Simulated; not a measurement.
# Li3NiF6, r2SCAN +U: a self-consistent calculation at fixed positions

Program: an electronic-structure code (development build), plane waves with its own PAW datasets. The cell is a known structure type with other elements put in, at an estimated volume. It was generated, and needn't be a real material.

## Input

Lengths are in Å, energies in eV and positions fractional. Keys for the starting density, mixing and convergence are left out.

```yaml
crystal:
  lattice:
    - [0.0, 3.62100951, 3.62100951]
    - [3.62100951, 0.0, 3.62100951]
    - [3.62100951, 3.62100951, 0.0]
  atoms:
    - { symbol: Li, position: [0.0, 0.0, 0.0], spin: 0.0 }
    - { symbol: Li, position: [0.25, 0.25, 0.25], spin: 0.0 }
    - { symbol: Li, position: [0.75, 0.75, 0.75], spin: 0.0 }
    - { symbol: Ni, position: [0.5, 0.5, 0.5], spin: 2.0 }
    - { symbol: F, position: [0.2838, 0.2838, 0.7162], spin: 0.0 }
    - { symbol: F, position: [0.7162, 0.7162, 0.2838], spin: 0.0 }
    - { symbol: F, position: [0.7162, 0.2838, 0.2838], spin: 0.0 }
    - { symbol: F, position: [0.2838, 0.7162, 0.7162], spin: 0.0 }
    - { symbol: F, position: [0.2838, 0.7162, 0.2838], spin: 0.0 }
    - { symbol: F, position: [0.7162, 0.2838, 0.7162], spin: 0.0 }
kpoints:
  mp_grid: { grid: [4, 4, 4], shift: [0.0, 0.0, 0.0] }
magnetization:
  spin_polarized: true
scf:
  occupations: { method: fermi_dirac }
hamiltonian:
  pseudopotentials: { kind: paw }
  xc: r2scan
  hubbard:
    projectors: all-electron-ortho-atomic
    sites: [{ species: Ni, l: d, u_eff: 3.4 }]
basis:
  ecutwfc: 500
```

## Result

- Free energy: -11317.4872 eV per cell, -1131.7487 eV per atom (its zero depends on the PAW datasets)
- Energy extrapolated to zero smearing: -11317.4861 eV per cell
- Valence electrons: 69
- k-points at the start of the run: 36 (the crystal's symmetry wasn't imposed)
- Spin: collinear
- Total spin moment of the cell: about 1.0 μB

Electrons near each atom are the smooth valence density's integral over a sphere (radii in Å: Li 1.40, Ni 1.38, F 0.96). The spheres may overlap, only waves up to 11 Å⁻¹ are summed, and the values aren't ionic charges. The spin moments are the program's own, from other spheres that don't overlap.

| Atom | Electrons | Spin moment, μB |
|---|---|---|
| Li 1 | 3.25 | 0.01 |
| Li 2 | 2.34 | 0.00 |
| Li 3 | 2.34 | 0.00 |
| Ni 4 | 25.66 | 0.73 |
| F 5 | 7.01 | 0.05 |
| F 6 | 7.01 | 0.05 |
| F 7 | 6.97 | -0.01 |
| F 8 | 6.97 | -0.01 |
| F 9 | 7.01 | 0.05 |
| F 10 | 7.01 | 0.05 |

Eigenvalues of the Hubbard occupation matrices (spin up; spin down):

- Ni 4 3d: 0.38 0.98 0.99 0.99 0.99; 0.29 0.34 0.99 0.99 0.99

Long-wave Fourier components of the smooth valence density, as its integral over the cell times exp(-iG·r), in electrons:

| h k l | d, Å | Re | Im |
|---|---|---|---|
| 0 0 1 | 4.181 | -20.8 | 0.00 |
| 0 1 0 | 4.181 | -20.8 | 0.00 |
| 1 0 0 | 4.181 | -20.8 | 0.00 |
| 1 1 1 | 4.181 | -20.8 | 0.00 |
| 0 1 1 | 3.621 | 25.7 | 0.00 |
| 1 0 1 | 3.621 | 25.5 | 0.00 |
| 1 1 0 | 3.621 | 25.5 | 0.00 |
| 0 1 -1 | 2.560 | 8.92 | 0.00 |
| 1 0 -1 | 2.560 | 9.05 | 0.00 |
| 1 1 2 | 2.560 | 9.05 | 0.00 |
| 1 2 1 | 2.560 | 9.05 | 0.00 |
| 1 -1 0 | 2.560 | 9.05 | 0.00 |
| 2 1 1 | 2.560 | 8.92 | 0.00 |
| 0 1 2 | 2.184 | -8.11 | 0.00 |

This state isn't known to be the ground state.
